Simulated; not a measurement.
# Sn6Be2O8, a composed functional: a self-consistent calculation at fixed positions

Program: an electronic-structure code (development build), plane waves with its own PAW datasets. The cell is a known structure type with other elements put in, then strained and with its atoms displaced. It was generated, and needn't be a real material.

## Input

Lengths are in Å, energies in eV and positions fractional. Keys for the starting density, mixing and convergence are left out.

```yaml
crystal:
  lattice:
    - [-0.005076, 5.303497, 0.001913]
    - [5.349985, -0.005119, 0.002079]
    - [-2.449068, 2.650942, -8.72133]
  atoms:
    - { symbol: Sn, position: [0.70952, 0.229058, 0.988133] }
    - { symbol: Sn, position: [0.293613, 0.742292, 0.989575] }
    - { symbol: Sn, position: [0.359462, 0.055031, 0.70732] }
    - { symbol: Sn, position: [0.048892, 0.428402, 0.292562] }
    - { symbol: Sn, position: [0.647664, 0.937159, 0.295061] }
    - { symbol: Sn, position: [0.944876, 0.574793, 0.708494] }
    - { symbol: Be, position: [0.509066, 0.495508, 0.502748] }
    - { symbol: Be, position: [0.00472, 0.005584, 0.505527] }
    - { symbol: O, position: [0.117241, 0.386539, 0.809295] }
    - { symbol: O, position: [0.94535, 0.095858, 0.171748] }
    - { symbol: O, position: [0.862436, 0.625546, 0.178563] }
    - { symbol: O, position: [0.036276, 0.887107, 0.823262] }
    - { symbol: O, position: [0.631889, 0.524607, 0.874175] }
    - { symbol: O, position: [0.508801, 0.000165, 0.130916] }
    - { symbol: O, position: [0.375707, 0.465581, 0.126524] }
    - { symbol: O, position: [0.498506, 0.011352, 0.868704] }
kpoints:
  mp_grid: { grid: [4, 4, 2], shift: [0.0, 0.5, 0.0] }
magnetization:
  spin_polarized: false
scf:
  occupations: { method: fermi_dirac }
  lower_state_search: "off"
hamiltonian:
  pseudopotentials: { kind: paw }
  xc:
    exchange: { pbe: { weight: 1.0, kappa: 1.171, mu: 0.2622 } }
    correlation: pbesol
basis:
  ecutwfc: 420
```

## Result

- Free energy: -41225.8109 eV per cell, -2576.6132 eV per atom (its zero depends on the PAW datasets)
- Energy extrapolated to zero smearing: -41225.7556 eV per cell
- Valence electrons: 136
- k-points at the start of the run: 16
- Spin: not polarised

Electrons near each atom are the smooth valence density's integral over a sphere (radii in Å: Sn 1.40, Be 1.31, O 0.95). The spheres may overlap, only waves up to 11 Å⁻¹ are summed, and the values aren't ionic charges.

| Atom | Electrons |
|---|---|
| Sn 1 | 12.33 |
| Sn 2 | 12.17 |
| Sn 3 | 12.59 |
| Sn 4 | 12.47 |
| Sn 5 | 12.74 |
| Sn 6 | 12.87 |
| Be 7 | 1.22 |
| Be 8 | 1.20 |
| O 9 | 5.76 |
| O 10 | 5.74 |
| O 11 | 5.74 |
| O 12 | 5.79 |
| O 13 | 5.79 |
| O 14 | 5.76 |
| O 15 | 5.73 |
| O 16 | 5.86 |

Long-wave Fourier components of the smooth valence density, as its integral over the cell times exp(-iG·r), in electrons:

| h k l | d, Å | Re | Im |
|---|---|---|---|
| 0 0 1 | 8.721 | 34.5 | 2.13 |
| 0 1 0 | 5.151 | 2.53 | 0.78 |
| 0 1 -1 | 5.077 | 3.09 | 0.25 |
| 1 0 0 | 5.075 | 1.06 | 2.36 |
| 1 0 1 | 5.073 | 1.85 | 0.86 |
| 0 0 2 | 4.361 | -27.1 | 2.25 |
| 0 1 1 | 3.988 | -0.72 | -0.33 |
| 1 0 -1 | 3.920 | -24.1 | 0.68 |
| 1 0 2 | 3.917 | -24.8 | -0.96 |
| 0 1 -2 | 3.887 | 0.80 | -0.38 |
| 1 -1 1 | 3.769 | 20.3 | -1.71 |
| 1 1 0 | 3.762 | -21.3 | 2.56 |
| 1 -1 0 | 3.484 | -30.7 | 0.95 |
| 1 1 1 | 3.477 | 31.0 | 2.91 |

This state isn't known to be the ground state.
